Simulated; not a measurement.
# PdHgCl6K2, PBE: a self-consistent calculation at fixed positions

Program: an electronic-structure code (development build), plane waves with its own PAW datasets. The cell is a known structure type with other elements put in, then strained and with its atoms displaced. It was generated, and needn't be a real material.

## Input

Lengths are in Å, energies in eV and positions fractional. Keys for the starting density, mixing and convergence are left out.

```yaml
crystal:
  lattice:
    - [-0.048109, 7.300486, 0.016893]
    - [7.302601, -0.048109, 0.04615]
    - [3.593484, 3.61383, -5.249009]
  atoms:
    - { symbol: Pd, position: [0.979633, 0.986918, 0.002799] }
    - { symbol: Hg, position: [0.465661, 0.468682, 0.022414] }
    - { symbol: Cl, position: [0.249661, 0.285819, 0.47781] }
    - { symbol: Cl, position: [0.671879, 0.727447, 0.549345] }
    - { symbol: K, position: [0.74014, 0.215254, 0.529897] }
    - { symbol: K, position: [0.239691, 0.751807, 0.474429] }
    - { symbol: Cl, position: [0.214891, 0.201516, 0.012678] }
    - { symbol: Cl, position: [0.165232, 0.8071, 0.039317] }
    - { symbol: Cl, position: [0.782089, 0.774077, 0.996125] }
    - { symbol: Cl, position: [0.786734, 0.197615, 0.987033] }
kpoints:
  mp_grid: { grid: [3, 3, 4], shift: [0.0, 0.5, 0.5] }
magnetization:
  spin_polarized: false
scf:
  occupations: { method: fermi_dirac }
  lower_state_search: "off"
hamiltonian:
  pseudopotentials: { kind: paw }
  xc: pbe
basis:
  ecutwfc: 420
```

## Result

- Free energy: -30347.2917 eV per cell, -3034.7292 eV per atom (its zero depends on the PAW datasets)
- Energy extrapolated to zero smearing: -30347.2898 eV per cell
- Valence electrons: 98
- k-points at the start of the run: 18
- Spin: not polarised

Electrons near each atom are the smooth valence density's integral over a sphere (radii in Å: Pd 1.40, Hg 1.40, Cl 1.28, K 1.40). The spheres may overlap, only waves up to 11 Å⁻¹ are summed, and the values aren't ionic charges.

| Atom | Electrons |
|---|---|
| Pd 1 | 18.29 |
| Hg 2 | 18.47 |
| Cl 3 | 6.19 |
| Cl 4 | 6.16 |
| K 5 | 7.77 |
| K 6 | 7.77 |
| Cl 7 | 6.26 |
| Cl 8 | 6.75 |
| Cl 9 | 6.36 |
| Cl 10 | 6.43 |

Long-wave Fourier components of the smooth valence density, as its integral over the cell times exp(-iG·r), in electrons:

| h k l | d, Å | Re | Im |
|---|---|---|---|
| 0 1 0 | 6.042 | 4.94 | -1.66 |
| 1 0 0 | 6.018 | 2.83 | -1.70 |
| 1 0 1 | 5.992 | 0.49 | 0.47 |
| 0 1 1 | 5.970 | 6.67 | -0.29 |
| 0 0 1 | 5.280 | 29.5 | -2.73 |
| 1 -1 0 | 5.197 | 31.6 | 2.64 |
| 1 1 1 | 5.129 | 28.8 | 6.55 |
| 1 -1 1 | 3.714 | 31.4 | -5.27 |
| 1 1 0 | 3.702 | 30.5 | 9.36 |
| 1 -1 -1 | 3.693 | 34.5 | -2.07 |
| 1 1 2 | 3.656 | 29.6 | 4.95 |
| 0 2 1 | 3.651 | 32.9 | 5.92 |
| 2 0 1 | 3.650 | 30.2 | 10.3 |
| 0 1 -1 | 3.187 | 3.19 | -3.08 |

This state isn't known to be the ground state.
